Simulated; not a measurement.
# Cu4S8, PBE: a self-consistent calculation at fixed positions

Program: an electronic-structure code (development build), plane waves with its own PAW datasets. The cell is a known structure type with other elements put in, at an estimated volume. It was generated, and needn't be a real material.

## Input

Lengths are in Å, energies in eV and positions fractional. Keys for the starting density, mixing and convergence are left out.

```yaml
crystal:
  lattice:
    - [5.67261351, 0.0, 0.0]
    - [0.0, 5.67261351, 0.0]
    - [0.0, 0.0, 5.67261351]
  atoms:
    - { symbol: Cu, position: [0.0, 0.0, 0.0], spin: 1.0 }
    - { symbol: Cu, position: [0.5, 0.0, 0.5], spin: 1.0 }
    - { symbol: Cu, position: [0.5, 0.5, 0.0], spin: 1.0 }
    - { symbol: Cu, position: [0.0, 0.5, 0.5], spin: 1.0 }
    - { symbol: S, position: [0.38831, 0.38831, 0.38831] }
    - { symbol: S, position: [0.11169, 0.61169, 0.88831] }
    - { symbol: S, position: [0.88831, 0.11169, 0.61169] }
    - { symbol: S, position: [0.61169, 0.88831, 0.11169] }
    - { symbol: S, position: [0.61169, 0.61169, 0.61169] }
    - { symbol: S, position: [0.88831, 0.38831, 0.11169] }
    - { symbol: S, position: [0.11169, 0.88831, 0.38831] }
    - { symbol: S, position: [0.38831, 0.11169, 0.88831] }
kpoints:
  mp_grid: { grid: [3, 3, 3], shift: [0.0, 0.0, 0.0] }
magnetization:
  spin_polarized: true
scf:
  occupations: { method: fermi_dirac }
hamiltonian:
  pseudopotentials: { kind: paw }
  xc: pbe
basis:
  ecutwfc: 420
```

## Result

- Free energy: -33717.4949 eV per cell, -2809.7912 eV per atom (its zero depends on the PAW datasets)
- Energy extrapolated to zero smearing: -33717.3498 eV per cell
- Valence electrons: 124
- k-points at the start of the run: 4
- Spin: collinear, with every site's spin moment under 0.01 μB

Electrons near each atom are the smooth valence density's integral over a sphere (radii in Å: Cu 1.40, S 1.32). The spheres may overlap, only waves up to 11 Å⁻¹ are summed, and the values aren't ionic charges.

| Atom | Electrons |
|---|---|
| Cu 1 | 18.73 |
| Cu 2 | 18.73 |
| Cu 3 | 18.73 |
| Cu 4 | 18.73 |
| S 5 | 5.39 |
| S 6 | 5.39 |
| S 7 | 5.39 |
| S 8 | 5.39 |
| S 9 | 5.39 |
| S 10 | 5.39 |
| S 11 | 5.39 |
| S 12 | 5.39 |

Long-wave Fourier components of the smooth valence density, as its integral over the cell times exp(-iG·r), in electrons:

| h k l | d, Å | Re | Im |
|---|---|---|---|
| 1 1 1 | 3.275 | 50.0 | 0.00 |
| 1 1 -1 | 3.275 | 50.0 | 0.00 |
| 1 -1 1 | 3.275 | 50.0 | 0.00 |
| 1 -1 -1 | 3.275 | 50.0 | 0.00 |
| 0 0 2 | 2.836 | 59.7 | 0.00 |
| 0 2 0 | 2.836 | 59.7 | 0.00 |
| 2 0 0 | 2.836 | 59.7 | 0.00 |
| 0 2 1 | 2.537 | 9.22 | 0.00 |
| 0 2 -1 | 2.537 | -9.22 | 0.00 |
| 1 0 2 | 2.537 | 9.22 | 0.00 |
| 1 0 -2 | 2.537 | -9.22 | 0.00 |
| 2 1 0 | 2.537 | 9.22 | 0.00 |
| 2 -1 0 | 2.537 | -9.22 | 0.00 |
| 1 1 2 | 2.316 | -5.57 | 0.00 |

This state isn't known to be the ground state.
